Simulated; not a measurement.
# F6PtMn, r2SCAN +U: a self-consistent calculation at fixed positions

Program: an electronic-structure code (development build), plane waves with its own PAW datasets. The cell matches entry 1536610 of the Crystallography Open Database, at 0.974 times its volume per atom.

## Input

Lengths are in Å, energies in eV and positions fractional. Keys for the starting density, mixing and convergence are left out.

```yaml
crystal:
  lattice:
    - [2.52279112, 1.45653767, 4.70193745]
    - [-2.52279112, 1.45653767, 4.70193745]
    - [0.0, -2.91306542, 4.70193745]
  atoms:
    - { symbol: F, position: [0.239, 0.649, 0.872] }
    - { symbol: F, position: [0.872, 0.239, 0.649] }
    - { symbol: F, position: [0.649, 0.872, 0.239] }
    - { symbol: F, position: [0.761, 0.351, 0.128] }
    - { symbol: F, position: [0.128, 0.761, 0.351] }
    - { symbol: F, position: [0.351, 0.128, 0.761] }
    - { symbol: Pt, position: [0.0, 0.0, 0.0] }
    - { symbol: Mn, position: [0.5, 0.5, 0.5] }
kpoints:
  mp_grid: { grid: [4, 4, 4], shift: [0.0, 0.0, 0.0] }
magnetization:
  spin_polarized: true
scf:
  occupations: { method: fermi_dirac }
hamiltonian:
  pseudopotentials: { kind: paw }
  xc: r2scan
  hubbard:
    projectors: all-electron-ortho-atomic
    sites: [{ species: Mn, l: d, u_eff: 1.98 }]
basis:
  ecutwfc: 500
```

## Result

- Free energy: -21297.9219 eV per cell, -2662.2402 eV per atom (its zero depends on the PAW datasets)
- Energy extrapolated to zero smearing: -21297.9219 eV per cell
- Valence electrons: 75
- k-points at the start of the run: 14
- Spin: collinear
- Total spin moment of the cell: about 5.0 μB

Electrons near each atom are the smooth valence density's integral over a sphere (radii in Å: F 0.96, Pt 1.40, Mn 1.40). The spheres may overlap, only waves up to 11 Å⁻¹ are summed, and the values aren't ionic charges. The spin moments are the program's own, from other spheres that don't overlap.

| Atom | Electrons | Spin moment, μB |
|---|---|---|
| F 1 | 6.82 | 0.02 |
| F 2 | 6.82 | 0.02 |
| F 3 | 6.82 | 0.02 |
| F 4 | 6.82 | 0.02 |
| F 5 | 6.82 | 0.02 |
| F 6 | 6.82 | 0.02 |
| Pt 7 | 18.14 | 0.08 |
| Mn 8 | 14.37 | 4.13 |

Eigenvalues of the Hubbard occupation matrices (spin up; spin down):

- Mn 8 3d: 0.96 0.96 1.00 1.00 1.00; 0.03 0.03 0.03 0.07 0.07

Long-wave Fourier components of the smooth valence density, as its integral over the cell times exp(-iG·r), in electrons:

| h k l | d, Å | Re | Im |
|---|---|---|---|
| 1 1 1 | 4.702 | 4.05 | 0.00 |
| 0 0 1 | 4.174 | 3.43 | 0.00 |
| 0 1 0 | 4.174 | 3.43 | 0.00 |
| 1 0 0 | 4.174 | 3.43 | 0.00 |
| 1 1 0 | 3.715 | 30.1 | 0.00 |
| 0 1 1 | 3.715 | 30.1 | 0.00 |
| 1 0 1 | 3.715 | 30.1 | 0.00 |
| 1 2 1 | 2.744 | 14.1 | 0.00 |
| 2 1 1 | 2.744 | 14.1 | 0.00 |
| 1 1 2 | 2.744 | 14.1 | 0.00 |
| 0 1 -1 | 2.523 | 4.95 | 0.00 |
| 1 0 -1 | 2.523 | 4.95 | 0.00 |
| 1 -1 0 | 2.523 | 4.95 | 0.00 |
| 2 2 1 | 2.370 | -1.53 | 0.00 |

This state isn't known to be the ground state.
